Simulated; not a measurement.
# I4Au, a composed functional: a self-consistent calculation at fixed positions

Program: an electronic-structure code (development build), plane waves with its own PAW datasets. The cell is a crystal's, with a point defect. It was generated, and needn't be a real material.

## Input

Lengths are in Å, energies in eV and positions fractional. Keys for the starting density, mixing and convergence are left out.

```yaml
crystal:
  lattice:
    - [0.046438, 6.012846, -0.205048]
    - [6.083355, 0.046438, 0.001226]
    - [3.063677, 3.233684, -5.776326]
  atoms:
    - { symbol: I, position: [0.003398, 0.993956, 0.996806] }
    - { symbol: I, position: [0.503672, 0.975425, 0.022748] }
    - { symbol: I, position: [0.994522, 0.495724, 0.976884] }
    - { symbol: Au, position: [0.213663, 0.222543, 0.549978] }
    - { symbol: I, position: [0.780096, 0.787925, 0.447003] }
kpoints:
  mp_grid: { grid: [2, 2, 2], shift: [0, 0, 0] }
magnetization:
  spin_polarized: false
scf:
  occupations: { method: cold, width: 0.0146 }
hamiltonian:
  pseudopotentials: { kind: paw }
  xc: { preset: r2scan0, exx: 0.128 }
basis:
  ecutwfc: 500
```

## Result

The hybrid ran on the mesh above. Its free energy and density were then corrected to a 4×4×3 mesh, by adding the change that an r2SCAN run showed between the two meshes.

- Free energy: -43270.3362 eV per cell, -8654.0672 eV per atom (its zero depends on the PAW datasets)
- Valence electrons: 87
- k-points at the start of the run: 8
- Spin: not polarised

Electrons near each atom are the smooth valence density's integral over a sphere (radii in Å: I 1.40, Au 1.40). The spheres may overlap, only waves up to 11 Å⁻¹ are summed, and the values aren't ionic charges.

| Atom | Electrons |
|---|---|
| I 1 | 15.12 |
| I 2 | 15.04 |
| I 3 | 15.03 |
| Au 4 | 17.70 |
| I 5 | 15.12 |

Long-wave Fourier components of the smooth valence density, as its integral over the cell times exp(-iG·r), in electrons:

| h k l | d, Å | Re | Im |
|---|---|---|---|
| 0 0 1 | 5.664 | 13.4 | 0.76 |
| 1 0 1 | 5.463 | 17.4 | 6.97 |
| 0 1 0 | 5.362 | 19.8 | 0.14 |
| 0 1 1 | 5.356 | 17.7 | 0.45 |
| 1 0 0 | 5.156 | 19.9 | -1.32 |
| 1 1 1 | 4.305 | 14.6 | -1.95 |
| 1 -1 0 | 4.239 | 14.5 | 2.85 |
| 1 1 2 | 3.512 | -34.7 | -1.16 |
| 1 -1 1 | 3.479 | -34.0 | 0.64 |
| 1 1 0 | 3.349 | -32.8 | -2.43 |
| 1 -1 -1 | 3.315 | -33.3 | -0.57 |
| 1 0 2 | 3.302 | 0.50 | 5.00 |
| 0 1 -1 | 3.210 | -1.69 | 6.50 |
| 0 1 2 | 3.206 | 0.81 | -5.26 |

This state isn't known to be the ground state.
